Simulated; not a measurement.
# MgTb, PBE: a self-consistent calculation at fixed positions

Program: an electronic-structure code (development build), plane waves with its own PAW datasets. The cell is a known structure type with other elements put in, at an estimated volume. It was generated, and needn't be a real material.

## Input

Lengths are in Å, energies in eV and positions fractional. Keys for the starting density, mixing and convergence are left out.

```yaml
crystal:
  lattice:
    - [3.78817, 0.0, 0.0]
    - [0.0, 3.78817, 0.0]
    - [0.0, 0.0, 3.78817]
  atoms:
    - { symbol: Mg, position: [0.0, 0.0, 0.0] }
    - { symbol: Tb, position: [0.5, 0.5, 0.5] }
kpoints:
  mp_grid: { grid: [5, 5, 5], shift: [0.0, 0.0, 0.0] }
magnetization:
  spin_polarized: false
scf:
  occupations: { method: fermi_dirac }
  lower_state_search: "off"
hamiltonian:
  pseudopotentials: { kind: paw }
  xc: pbe
basis:
  ecutwfc: 420
```

## Result

- Free energy: -11862.7454 eV per cell, -5931.3727 eV per atom (its zero depends on the PAW datasets)
- Energy extrapolated to zero smearing: -11862.3255 eV per cell
- Valence electrons: 29
- k-points at the start of the run: 10
- Spin: not polarised

Electrons near each atom are the smooth valence density's integral over a sphere (radii in Å: Mg 1.40, Tb 1.40). The spheres may overlap, only waves up to 11 Å⁻¹ are summed, and the values aren't ionic charges.

| Atom | Electrons |
|---|---|
| Mg 1 | 8.97 |
| Tb 2 | 16.86 |

Long-wave Fourier components of the smooth valence density, as its integral over the cell times exp(-iG·r), in electrons:

| h k l | d, Å | Re | Im |
|---|---|---|---|
| 0 0 1 | 3.788 | -5.70 | 0.00 |
| 0 1 0 | 3.788 | -5.70 | 0.00 |
| 1 0 0 | 3.788 | -5.70 | 0.00 |
| 0 1 1 | 2.679 | 17.3 | 0.00 |
| 0 1 -1 | 2.679 | 17.3 | 0.00 |
| 1 0 1 | 2.679 | 17.3 | 0.00 |
| 1 0 -1 | 2.679 | 17.3 | 0.00 |
| 1 1 0 | 2.679 | 17.3 | 0.00 |
| 1 -1 0 | 2.679 | 17.3 | 0.00 |
| 1 1 1 | 2.187 | -2.74 | 0.00 |
| 1 1 -1 | 2.187 | -2.74 | 0.00 |
| 1 -1 1 | 2.187 | -2.74 | 0.00 |
| 1 -1 -1 | 2.187 | -2.74 | 0.00 |
| 0 0 2 | 1.894 | 12.8 | 0.00 |

This state isn't known to be the ground state.
